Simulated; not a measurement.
# TaH, PBE: a self-consistent calculation at fixed positions

Program: an electronic-structure code (development build), plane waves with its own PAW datasets. The cell is a crystal's, with a point defect. It was generated, and needn't be a real material.

## Input

Lengths are in Å, energies in eV and positions fractional. Keys for the starting density, mixing and convergence are left out.

```yaml
crystal:
  lattice:
    - [-0.003508, 2.353217, 2.326207]
    - [2.321785, -0.007185, 2.329884]
    - [2.295527, 2.330637, 0.019072]
  atoms:
    - { symbol: Ta, position: [0.996402, 0.984492, 0.045651] }
    - { symbol: H, position: [0.255376, 0.281808, 0.240478] }
kpoints:
  mp_grid: { grid: [7, 7, 7], shift: [0.0, 0.5, 0.5] }
magnetization:
  spin_polarized: false
scf:
  occupations: { method: fermi_dirac }
  lower_state_search: "off"
hamiltonian:
  pseudopotentials: { kind: paw }
  xc: pbe
basis:
  ecutwfc: 420
```

## Result

- Free energy: -9947.8876 eV per cell, -4973.9438 eV per atom (its zero depends on the PAW datasets)
- Energy extrapolated to zero smearing: -9947.8665 eV per cell
- Valence electrons: 14
- k-points at the start of the run: 172
- Spin: not polarised

Electrons near each atom are the smooth valence density's integral over a sphere (radii in Å: Ta 1.40, H 0.66). The spheres may overlap, only waves up to 11 Å⁻¹ are summed, and the values aren't ionic charges.

| Atom | Electrons |
|---|---|
| Ta 1 | 10.97 |
| H 2 | 0.74 |

Long-wave Fourier components of the smooth valence density, as the integral over the cell of the density times exp(-iG·r), in electrons:

| h k l | d, Å | Re | Im |
|---|---|---|---|
| 0 1 0 | 2.699 | 5.46 | 0.02 |
| 1 0 0 | 2.693 | 5.59 | -0.42 |
| 1 1 1 | 2.688 | 5.61 | -0.39 |
| 0 0 1 | 2.658 | 5.34 | -2.10 |
| 1 0 1 | 2.345 | 3.88 | -1.22 |
| 1 1 0 | 2.318 | 3.94 | 0.67 |
| 0 1 1 | 2.310 | 3.85 | -0.76 |
| 1 -1 0 | 1.657 | 2.56 | -0.10 |
| 2 1 1 | 1.654 | 2.53 | -0.39 |
| 1 2 1 | 1.645 | 2.50 | -0.28 |
| 0 1 -1 | 1.643 | 2.35 | 0.72 |
| 1 1 2 | 1.635 | 2.28 | -0.99 |
| 1 0 -1 | 1.628 | 2.38 | 0.62 |
| 2 0 1 | 1.417 | 1.21 | -0.08 |

This state isn't known to be the ground state.
